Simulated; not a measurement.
# Cl10Pb4Ag2, PBE: a self-consistent calculation at fixed positions

Program: an electronic-structure code (development build), plane waves with its own PAW datasets. The cell is a known structure type with other elements put in, then strained and with its atoms displaced. It was generated, and needn't be a real material.

## Input

Lengths are in Å, energies in eV and positions fractional. Keys for the starting density, mixing and convergence are left out.

```yaml
crystal:
  lattice:
    - [0.035569, 6.634256, 0.003488]
    - [7.677823, -3.275026, 0.057362]
    - [0.707013, 0.00025, -7.35821]
  atoms:
    - { symbol: Cl, position: [0.473306, 0.189054, 0.577717] }
    - { symbol: Cl, position: [0.267694, 0.832011, 0.920802] }
    - { symbol: Cl, position: [0.530133, 0.838966, 0.418412] }
    - { symbol: Cl, position: [0.702331, 0.181161, 0.07619] }
    - { symbol: Pb, position: [0.327507, 0.198742, 0.954299] }
    - { symbol: Pb, position: [0.138164, 0.794528, 0.556183] }
    - { symbol: Pb, position: [0.668436, 0.783119, 0.056333] }
    - { symbol: Pb, position: [0.896656, 0.207447, 0.447833] }
    - { symbol: Ag, position: [0.500498, 0.479392, 0.504998] }
    - { symbol: Ag, position: [0.998241, 0.49652, 0.999441] }
    - { symbol: Cl, position: [0.146911, 0.43504, 0.676444] }
    - { symbol: Cl, position: [0.687359, 0.560414, 0.813722] }
    - { symbol: Cl, position: [0.8645, 0.566025, 0.3426] }
    - { symbol: Cl, position: [0.313276, 0.422478, 0.205302] }
    - { symbol: Cl, position: [0.073146, 0.998745, 0.24843] }
    - { symbol: Cl, position: [0.936158, 0.006347, 0.764279] }
kpoints:
  mp_grid: { grid: [3, 3, 3], shift: [0.5, 0.0, 0.0] }
magnetization:
  spin_polarized: false
scf:
  occupations: { method: fermi_dirac }
  lower_state_search: "off"
hamiltonian:
  pseudopotentials: { kind: paw }
  xc: pbe
basis:
  ecutwfc: 420
```

## Result

- Free energy: -73615.7571 eV per cell, -4600.9848 eV per atom (its zero depends on the PAW datasets)
- Energy extrapolated to zero smearing: -73615.7571 eV per cell
- Valence electrons: 164
- k-points at the start of the run: 14
- Spin: not polarised

Electrons near each atom are the smooth valence density's integral over a sphere (radii in Å: Cl 1.28, Pb 1.40, Ag 1.40). The spheres may overlap, only waves up to 11 Å⁻¹ are summed, and the values aren't ionic charges.

| Atom | Electrons |
|---|---|
| Cl 1 | 6.28 |
| Cl 2 | 6.22 |
| Cl 3 | 6.22 |
| Cl 4 | 6.23 |
| Pb 5 | 11.85 |
| Pb 6 | 11.84 |
| Pb 7 | 11.77 |
| Pb 8 | 11.80 |
| Ag 9 | 18.15 |
| Ag 10 | 17.91 |
| Cl 11 | 6.26 |
| Cl 12 | 6.25 |
| Cl 13 | 6.27 |
| Cl 14 | 6.26 |
| Cl 15 | 6.24 |
| Cl 16 | 6.24 |

Long-wave Fourier components of the smooth valence density, as its integral over the cell times exp(-iG·r), in electrons:

| h k l | d, Å | Re | Im |
|---|---|---|---|
| 0 1 0 | 7.666 | -21.0 | -3.90 |
| 0 0 1 | 7.363 | -1.24 | 0.23 |
| 1 0 0 | 6.113 | 5.12 | -2.41 |
| 1 -1 0 | 6.064 | 7.17 | -4.08 |
| 0 1 1 | 5.560 | 1.61 | 1.09 |
| 0 1 -1 | 5.091 | 2.53 | 2.78 |
| 1 0 1 | 4.784 | 21.1 | 1.81 |
| 1 -1 -1 | 4.765 | -20.3 | 0.37 |
| 1 0 -1 | 4.626 | 1.76 | 1.14 |
| 1 -1 1 | 4.601 | -0.30 | -1.05 |
| 1 1 0 | 4.070 | -0.73 | -0.84 |
| 1 -2 0 | 4.027 | -3.23 | 4.61 |
| 0 2 0 | 3.833 | 8.17 | 4.48 |
| 0 0 2 | 3.682 | 46.1 | 0.22 |

This state isn't known to be the ground state.
